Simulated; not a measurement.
# Ta4B8, PBE: a self-consistent calculation at fixed positions

Program: an electronic-structure code (development build), plane waves with its own PAW datasets. The cell is a slab in vacuum. It was generated, and needn't be a real material.

## Input

Lengths are in Å, energies in eV and positions fractional. Keys for the starting density, mixing and convergence are left out.

```yaml
crystal:
  lattice:
    - [3.1408, 0.0, 0.0]
    - [0.014116, 3.073962, 0.0]
    - [0.0, 0.0, 22.002977]
  atoms:
    - { symbol: Ta, position: [0.004524, 0.092331, 0.019844] }
    - { symbol: Ta, position: [0.982834, 0.593554, 0.140105] }
    - { symbol: Ta, position: [0.998668, 0.078576, 0.260648] }
    - { symbol: Ta, position: [0.992477, 0.588049, 0.383485] }
    - { symbol: B, position: [0.487692, 0.586525, 0.06111] }
    - { symbol: B, position: [0.505586, 0.078822, 0.181455] }
    - { symbol: B, position: [0.492954, 0.582809, 0.301751] }
    - { symbol: B, position: [0.4986, 0.093442, 0.422562] }
    - { symbol: B, position: [0.50774, 0.074806, 0.100936] }
    - { symbol: B, position: [0.501155, 0.584314, 0.222429] }
    - { symbol: B, position: [0.485861, 0.070068, 0.344466] }
    - { symbol: B, position: [0.508074, 0.575392, 0.462681] }
kpoints:
  mp_grid: { grid: [6, 6, 1], shift: [0.0, 0.5, 0.0] }
magnetization:
  spin_polarized: false
scf:
  occupations: { method: fermi_dirac }
  lower_state_search: "off"
hamiltonian:
  pseudopotentials: { kind: paw }
  xc: pbe
basis:
  ecutwfc: 420
```

## Result

- Free energy: -40978.9966 eV per cell, -3414.9164 eV per atom (its zero depends on the PAW datasets)
- Energy extrapolated to zero smearing: -40978.9116 eV per cell
- Valence electrons: 76
- k-points at the start of the run: 18
- Spin: not polarised

Electrons near each atom are the smooth valence density's integral over a sphere (radii in Å: Ta 1.40, B 1.15). The spheres may overlap, only waves up to 11 Å⁻¹ are summed, and the values aren't ionic charges.

| Atom | Electrons |
|---|---|
| Ta 1 | 11.30 |
| Ta 2 | 11.87 |
| Ta 3 | 11.87 |
| Ta 4 | 11.79 |
| B 5 | 3.43 |
| B 6 | 3.62 |
| B 7 | 3.57 |
| B 8 | 3.45 |
| B 9 | 3.62 |
| B 10 | 3.63 |
| B 11 | 3.60 |
| B 12 | 2.79 |

Long-wave Fourier components of the smooth valence density, as the integral over the cell of the density times exp(-iG·r), in electrons:

| h k l | d, Å | Re | Im |
|---|---|---|---|
| 0 0 1 | 22.003 | 9.24 | -48.6 |
| 0 0 2 | 11.002 | -2.09 | -1.08 |
| 0 0 3 | 7.334 | 8.35 | -13.0 |
| 0 0 4 | 5.501 | -1.68 | -1.42 |
| 0 0 5 | 4.401 | 8.49 | -4.14 |
| 0 0 6 | 3.667 | -1.02 | -3.03 |
| 0 0 7 | 3.143 | 9.77 | 4.81 |
| 1 0 0 | 3.141 | 15.8 | 0.84 |
| 1 0 1 | 3.109 | 6.63 | -9.70 |
| 1 0 -1 | 3.109 | 5.15 | 9.81 |
| 0 1 0 | 3.074 | 0.27 | 0.55 |
| 0 1 1 | 3.044 | 7.10 | -2.21 |
| 0 1 -1 | 3.044 | 4.06 | -4.34 |
| 1 0 2 | 3.020 | 0.20 | -1.09 |

This state isn't known to be the ground state.
